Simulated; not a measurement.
# O8Ga2P2S, r2SCAN: a self-consistent calculation at fixed positions

Program: an electronic-structure code (development build), plane waves with its own PAW datasets. The cell is a crystal's, with a point defect. It was generated, and needn't be a real material.

## Input

Lengths are in Å, energies in eV and positions fractional. Keys for the starting density, mixing and convergence are left out.

```yaml
crystal:
  lattice:
    - [3.608002, 3.608861, 0.022401]
    - [3.60839, -3.609251, -0.028122]
    - [0.00563, -0.049906, -7.11911]
  atoms:
    - { symbol: O, position: [0.24519, 0.166609, 0.81509] }
    - { symbol: O, position: [0.739985, 0.832055, 0.3109] }
    - { symbol: O, position: [0.168407, 0.220164, 0.181582] }
    - { symbol: O, position: [0.836032, 0.783905, 0.680998] }
    - { symbol: O, position: [0.62817, 0.245726, 0.017423] }
    - { symbol: O, position: [0.381066, 0.718911, 0.535322] }
    - { symbol: O, position: [0.253037, 0.562471, 0.965918] }
    - { symbol: O, position: [0.745988, 0.370639, 0.473571] }
    - { symbol: Ga, position: [0.203645, 0.816609, 0.704147] }
    - { symbol: Ga, position: [0.80946, 0.183708, 0.260022] }
    - { symbol: P, position: [0.303046, 0.316832, 0.000393] }
    - { symbol: P, position: [0.679296, 0.692787, 0.495983] }
    - { symbol: S, position: [0.272853, 0.792015, 0.245962] }
kpoints:
  mp_grid: { grid: [4, 4, 3], shift: [0.0, 0.5, 0.0] }
magnetization:
  spin_polarized: false
scf:
  occupations: { method: cold, width: 0.0219 }
  lower_state_search: "off"
hamiltonian:
  pseudopotentials: { kind: paw }
  xc: r2scan
total_charge: -2
basis:
  ecutwfc: 500
```

## Result

- Free energy: -14535.4954 eV per cell, -1118.1150 eV per atom (its zero depends on the PAW datasets)
- Energy extrapolated to zero smearing: -14535.4954 eV per cell
- Valence electrons: 92
- k-points at the start of the run: 24
- Spin: not polarised

Electrons near each atom are the smooth valence density's integral over a sphere (radii in Å: O 0.95, Ga 1.40, P 1.39, S 1.32). The spheres may overlap, only waves up to 11 Å⁻¹ are summed, and the values aren't ionic charges.

| Atom | Electrons |
|---|---|
| O 1 | 5.94 |
| O 2 | 5.99 |
| O 3 | 5.97 |
| O 4 | 5.88 |
| O 5 | 5.80 |
| O 6 | 6.14 |
| O 7 | 6.24 |
| O 8 | 5.84 |
| Ga 9 | 13.44 |
| Ga 10 | 12.87 |
| P 11 | 10.47 |
| P 12 | 8.82 |
| S 13 | 5.46 |

Long-wave Fourier components of the smooth valence density, as its integral over the cell times exp(-iG·r), in electrons:

| h k l | d, Å | Re | Im |
|---|---|---|---|
| 0 0 1 | 7.119 | -3.62 | -5.12 |
| 0 1 0 | 5.103 | 5.54 | 2.50 |
| 1 0 0 | 5.103 | 1.34 | -5.09 |
| 0 1 1 | 4.170 | -19.6 | -20.6 |
| 1 0 -1 | 4.165 | -20.2 | -13.3 |
| 1 0 1 | 4.130 | 18.8 | -13.6 |
| 0 1 -1 | 4.126 | 16.3 | -17.2 |
| 1 -1 0 | 3.609 | -7.30 | 2.85 |
| 1 1 0 | 3.608 | 16.6 | -0.59 |
| 0 0 2 | 3.559 | -12.2 | -4.02 |
| 1 -1 -1 | 3.237 | -13.4 | -1.56 |
| 1 1 1 | 3.220 | -6.88 | 9.19 |
| 1 1 -1 | 3.216 | -3.71 | 14.0 |
| 1 -1 1 | 3.201 | 19.3 | 4.25 |

This state isn't known to be the ground state.
